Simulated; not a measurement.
# Pd5Eu, PBE: a self-consistent calculation at fixed positions

Program: an electronic-structure code (development build), plane waves with its own PAW datasets. The cell is a known structure type with other elements put in, then strained and with its atoms displaced. It was generated, and needn't be a real material.

## Input

Lengths are in Å, energies in eV and positions fractional. Keys for the starting density, mixing and convergence are left out.

```yaml
crystal:
  lattice:
    - [2.722828, 4.75891, 0.112612]
    - [-2.778737, 4.791189, 0.066928]
    - [0.037283, 0.084596, 4.499871]
  atoms:
    - { symbol: Pd, position: [0.342324, 0.351453, 0.993291] }
    - { symbol: Pd, position: [0.672486, 0.667906, 0.003009] }
    - { symbol: Pd, position: [0.499065, 0.515011, 0.523022] }
    - { symbol: Pd, position: [0.492672, 0.002543, 0.50617] }
    - { symbol: Pd, position: [0.981643, 0.525206, 0.507942] }
    - { symbol: Eu, position: [0.997761, 0.004348, 0.027615] }
kpoints:
  mp_grid: { grid: [4, 4, 4], shift: [0.5, 0.5, 0.5] }
magnetization:
  spin_polarized: false
scf:
  occupations: { method: fermi_dirac }
  lower_state_search: "off"
hamiltonian:
  pseudopotentials: { kind: paw }
  xc: pbe
basis:
  ecutwfc: 420
```

## Result

- Free energy: -43626.5633 eV per cell, -7271.0939 eV per atom (its zero depends on the PAW datasets)
- Energy extrapolated to zero smearing: -43626.0131 eV per cell
- Valence electrons: 107
- k-points at the start of the run: 32
- Spin: not polarised

Electrons near each atom are the smooth valence density's integral over a sphere (radii in Å: Pd 1.40, Eu 1.40). The spheres may overlap, only waves up to 11 Å⁻¹ are summed, and the values aren't ionic charges.

| Atom | Electrons |
|---|---|
| Pd 1 | 17.24 |
| Pd 2 | 17.27 |
| Pd 3 | 17.28 |
| Pd 4 | 17.24 |
| Pd 5 | 17.27 |
| Eu 6 | 14.59 |

Long-wave Fourier components of the smooth valence density, as its integral over the cell times exp(-iG·r), in electrons:

| h k l | d, Å | Re | Im |
|---|---|---|---|
| 0 1 0 | 4.791 | -18.1 | 4.19 |
| 1 1 0 | 4.772 | -15.3 | 0.14 |
| 1 0 0 | 4.741 | -17.3 | 1.83 |
| 0 0 1 | 4.497 | -2.00 | 1.56 |
| 1 1 1 | 3.336 | 11.3 | 0.82 |
| 1 0 1 | 3.318 | 10.6 | -3.70 |
| 0 1 1 | 3.286 | 9.04 | -6.27 |
| 0 1 -1 | 3.272 | 8.37 | 1.53 |
| 1 1 -1 | 3.213 | 12.1 | 3.09 |
| 1 0 -1 | 3.210 | 9.10 | 3.52 |
| 1 2 0 | 2.769 | 19.1 | -4.31 |
| 1 -1 0 | 2.750 | 19.8 | -1.85 |
| 2 1 0 | 2.740 | 19.1 | -2.37 |
| 0 2 0 | 2.396 | 27.5 | -4.44 |

This state isn't known to be the ground state.
